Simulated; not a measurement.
# Cd2C2O6, PBE: a self-consistent calculation at fixed positions

Program: an electronic-structure code (development build), plane waves with its own PAW datasets. The cell is strained, with displaced atoms. It was generated, and needn't be a real material.

## Input

Lengths are in Å, energies in eV and positions fractional. Keys for the starting density, mixing and convergence are left out.

```yaml
crystal:
  lattice:
    - [2.499893, 4.291499, -0.065445]
    - [-2.568267, 4.330975, 0.011391]
    - [-0.062028, -2.908605, 5.520994]
  atoms:
    - { symbol: Cd, position: [0.003914, 0.018397, 0.01371] }
    - { symbol: Cd, position: [0.502806, 0.49862, 0.496257] }
    - { symbol: C, position: [0.242025, 0.236561, 0.732292] }
    - { symbol: C, position: [0.746026, 0.750952, 0.270888] }
    - { symbol: O, position: [0.510261, 0.973348, 0.743476] }
    - { symbol: O, position: [0.269711, 0.505581, 0.740508] }
    - { symbol: O, position: [0.981993, 0.242817, 0.741965] }
    - { symbol: O, position: [0.495936, 0.998259, 0.265249] }
    - { symbol: O, position: [0.754047, 0.487175, 0.246758] }
    - { symbol: O, position: [0.983303, 0.751416, 0.242366] }
kpoints:
  mp_grid: { grid: [4, 4, 3], shift: [0.0, 0.0, 0.5] }
magnetization:
  spin_polarized: false
scf:
  occupations: { method: cold, width: 0.0209 }
  lower_state_search: "off"
hamiltonian:
  pseudopotentials: { kind: paw }
  xc: pbe
basis:
  ecutwfc: 420
```

## Result

- Free energy: -20413.2609 eV per cell, -2041.3261 eV per atom (its zero depends on the PAW datasets)
- Energy extrapolated to zero smearing: -20413.2609 eV per cell
- Valence electrons: 84
- k-points at the start of the run: 26
- Spin: not polarised

Electrons near each atom are the smooth valence density's integral over a sphere (radii in Å: Cd 1.40, C 1.06, O 0.95). The spheres may overlap, only waves up to 11 Å⁻¹ are summed, and the values aren't ionic charges.

| Atom | Electrons |
|---|---|
| Cd 1 | 18.54 |
| Cd 2 | 18.62 |
| C 3 | 5.26 |
| C 4 | 6.26 |
| O 5 | 5.85 |
| O 6 | 5.76 |
| O 7 | 5.91 |
| O 8 | 6.00 |
| O 9 | 6.00 |
| O 10 | 5.98 |

Long-wave Fourier components of the smooth valence density, as its integral over the cell times exp(-iG·r), in electrons:

| h k l | d, Å | Re | Im |
|---|---|---|---|
| 0 0 1 | 5.501 | -1.83 | -1.89 |
| 0 1 0 | 4.271 | 0.34 | -1.23 |
| 1 1 -1 | 4.184 | 0.59 | -2.05 |
| 1 0 0 | 4.162 | -0.52 | 1.27 |
| 1 0 -1 | 3.892 | 16.9 | 1.28 |
| 0 1 -1 | 3.849 | 16.5 | -0.59 |
| 1 1 0 | 3.801 | 16.8 | -3.32 |
| 0 1 1 | 3.040 | 38.1 | -1.64 |
| 1 1 -2 | 3.000 | 38.0 | 1.29 |
| 1 0 1 | 2.942 | 39.3 | -1.60 |
| 0 0 2 | 2.750 | -3.55 | -2.53 |
| 1 0 -2 | 2.669 | 1.21 | 2.73 |
| 0 1 -2 | 2.615 | 0.45 | -0.45 |
| 1 1 1 | 2.604 | 0.99 | -1.30 |

This state isn't known to be the ground state.
